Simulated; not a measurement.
# Au4S8Ca4, a composed functional: a self-consistent calculation at fixed positions

Program: an electronic-structure code (development build), plane waves with its own PAW datasets. The cell is a known structure type with other elements put in, at an estimated volume. It was generated, and needn't be a real material.

## Input

Lengths are in Å, energies in eV and positions fractional. Keys for the starting density, mixing and convergence are left out.

```yaml
crystal:
  lattice:
    - [6.892797, 0.0, 0.0]
    - [0.0, 8.25637, 0.0]
    - [-1.741548, 0.0, 6.396715]
  atoms:
    - { symbol: Au, position: [0.2176, 0.6311, 0.0087] }
    - { symbol: Au, position: [0.7824, 0.1311, 0.4913] }
    - { symbol: Au, position: [0.7824, 0.3689, 0.9913] }
    - { symbol: Au, position: [0.2176, 0.8689, 0.5087] }
    - { symbol: S, position: [0.4157, 0.8314, 0.2506] }
    - { symbol: S, position: [0.5843, 0.3314, 0.2494] }
    - { symbol: S, position: [0.5843, 0.1686, 0.7494] }
    - { symbol: S, position: [0.4157, 0.6686, 0.7506] }
    - { symbol: Ca, position: [0.275, 0.366, 0.488] }
    - { symbol: Ca, position: [0.725, 0.866, 0.012] }
    - { symbol: Ca, position: [0.725, 0.634, 0.512] }
    - { symbol: Ca, position: [0.275, 0.134, 0.988] }
    - { symbol: S, position: [0.9795, 0.5764, 0.2122] }
    - { symbol: S, position: [0.0205, 0.0764, 0.2878] }
    - { symbol: S, position: [0.0205, 0.4236, 0.7878] }
    - { symbol: S, position: [0.9795, 0.9236, 0.7122] }
kpoints:
  mp_grid: { grid: [3, 2, 3], shift: [0.0, 0.5, 0.0] }
magnetization:
  spin_polarized: false
scf:
  occupations: { method: fermi_dirac }
  lower_state_search: "off"
hamiltonian:
  pseudopotentials: { kind: paw }
  xc: { exchange: r2scan, correlation: pbe }
basis:
  ecutwfc: 500
```

## Result

- Free energy: -67197.5311 eV per cell, -4199.8457 eV per atom (its zero depends on the PAW datasets)
- Energy extrapolated to zero smearing: -67197.3956 eV per cell
- Valence electrons: 164
- k-points at the start of the run: 5
- Spin: not polarised

Electrons near each atom are the smooth valence density's integral over a sphere (radii in Å: Au 1.40, S 1.32, Ca 1.40). The spheres may overlap, only waves up to 11 Å⁻¹ are summed, and the values aren't ionic charges.

| Atom | Electrons |
|---|---|
| Au 1 | 17.91 |
| Au 2 | 17.91 |
| Au 3 | 17.91 |
| Au 4 | 17.91 |
| S 5 | 5.41 |
| S 6 | 5.41 |
| S 7 | 5.41 |
| S 8 | 5.41 |
| Ca 9 | 8.31 |
| Ca 10 | 8.31 |
| Ca 11 | 8.31 |
| Ca 12 | 8.31 |
| S 13 | 5.44 |
| S 14 | 5.44 |
| S 15 | 5.44 |
| S 16 | 5.44 |

Long-wave Fourier components of the smooth valence density, as its integral over the cell times exp(-iG·r), in electrons:

| h k l | d, Å | Re | Im |
|---|---|---|---|
| 1 0 0 | 6.651 | 11.2 | 0.00 |
| 1 1 0 | 5.179 | 30.1 | 0.00 |
| 1 -1 0 | 5.179 | -30.1 | 0.00 |
| 0 1 1 | 5.057 | -26.4 | 0.00 |
| 0 1 -1 | 5.057 | -26.4 | 0.00 |
| 1 1 -1 | 4.501 | -12.2 | 0.00 |
| 1 -1 -1 | 4.501 | -12.2 | 0.00 |
| 0 2 0 | 4.128 | -6.67 | 0.00 |
| 1 1 1 | 3.674 | -14.6 | 0.00 |
| 1 -1 1 | 3.674 | -14.6 | 0.00 |
| 1 2 0 | 3.507 | 13.2 | 0.00 |
| 1 -2 0 | 3.507 | 13.2 | 0.00 |
| 0 2 1 | 3.469 | -0.27 | 0.00 |
| 0 2 -1 | 3.469 | 0.27 | 0.00 |

This state isn't known to be the ground state.
